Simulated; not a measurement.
# Ta2F6Ir4In4, a composed functional: a self-consistent calculation at fixed positions

Program: an electronic-structure code (development build), plane waves with its own PAW datasets. The cell is a stack of two films. It was generated, and needn't be a real material.

## Input

Lengths are in Å, energies in eV and positions fractional. Keys for the starting density, mixing and convergence are left out.

```yaml
crystal:
  lattice:
    - [3.601534, 5.3e-05, 2.7e-05]
    - [5.3e-05, 3.601906, 0.000177]
    - [0.000158, 0.001045, 21.268128]
  atoms:
    - { symbol: Ta, position: [0.228133, 0.378556, 0.054711] }
    - { symbol: Ta, position: [0.252439, 0.373932, 0.268638] }
    - { symbol: F, position: [0.246132, 0.337746, 0.169484] }
    - { symbol: F, position: [0.245197, 0.364737, 0.383758] }
    - { symbol: F, position: [0.744871, 0.369284, 0.055479] }
    - { symbol: F, position: [0.74708, 0.374309, 0.271495] }
    - { symbol: F, position: [0.243868, 0.874955, 0.052643] }
    - { symbol: F, position: [0.25141, 0.877216, 0.273654] }
    - { symbol: Ir, position: [0.751592, 0.37597, 0.558265] }
    - { symbol: Ir, position: [0.758215, 0.36492, 0.68866] }
    - { symbol: Ir, position: [0.744213, 0.35042, 0.812461] }
    - { symbol: Ir, position: [0.724426, 0.368852, 0.942308] }
    - { symbol: In, position: [0.219695, 0.858717, 0.500307] }
    - { symbol: In, position: [0.234266, 0.877478, 0.625705] }
    - { symbol: In, position: [0.242812, 0.863816, 0.754101] }
    - { symbol: In, position: [0.258464, 0.88259, 0.8783] }
kpoints:
  mp_grid: { grid: [5, 5, 1], shift: [0.5, 0.5, 0.5] }
magnetization:
  spin_polarized: false
scf:
  occupations: { method: fermi_dirac }
  lower_state_search: "off"
hamiltonian:
  pseudopotentials: { kind: paw }
  xc: { exchange: { slater: 0.67, pbe: 0.33 }, correlation: pbe }
basis:
  ecutwfc: 420
```

## Result

- Free energy: -92799.5935 eV per cell, -5799.9746 eV per atom (its zero depends on the PAW datasets)
- Energy extrapolated to zero smearing: -92799.4134 eV per cell
- Valence electrons: 188
- k-points at the start of the run: 13
- Spin: not polarised

Electrons near each atom are the smooth valence density's integral over a sphere (radii in Å: Ta 1.40, F 0.96, Ir 1.40, In 1.40). The spheres may overlap, only waves up to 11 Å⁻¹ are summed, and the values aren't ionic charges.

| Atom | Electrons |
|---|---|
| Ta 1 | 12.99 |
| Ta 2 | 13.00 |
| F 3 | 6.65 |
| F 4 | 6.56 |
| F 5 | 7.00 |
| F 6 | 6.98 |
| F 7 | 6.97 |
| F 8 | 6.97 |
| Ir 9 | 15.85 |
| Ir 10 | 15.92 |
| Ir 11 | 15.94 |
| Ir 12 | 15.72 |
| In 13 | 11.43 |
| In 14 | 11.65 |
| In 15 | 11.70 |
| In 16 | 11.59 |

Long-wave Fourier components of the smooth valence density, as its integral over the cell times exp(-iG·r), in electrons:

| h k l | d, Å | Re | Im |
|---|---|---|---|
| 0 0 1 | 21.268 | 7.71 | 27.8 |
| 0 0 2 | 10.634 | -6.18 | -7.84 |
| 0 0 3 | 7.089 | 7.55 | 17.0 |
| 0 0 4 | 5.317 | 18.7 | -26.4 |
| 0 0 5 | 4.254 | -15.4 | -16.8 |
| 0 1 0 | 3.602 | -25.0 | -30.5 |
| 1 0 0 | 3.602 | 2.04 | -15.7 |
| 0 1 1 | 3.551 | -14.7 | -2.69 |
| 0 1 -1 | 3.551 | -0.25 | -18.8 |
| 1 0 1 | 3.551 | -31.9 | 2.93 |
| 1 0 -1 | 3.551 | 24.3 | 3.12 |
| 0 0 6 | 3.545 | -16.3 | -8.64 |
| 0 1 2 | 3.412 | -0.86 | 6.50 |
| 0 1 -2 | 3.411 | 2.13 | 1.89 |

This state isn't known to be the ground state.
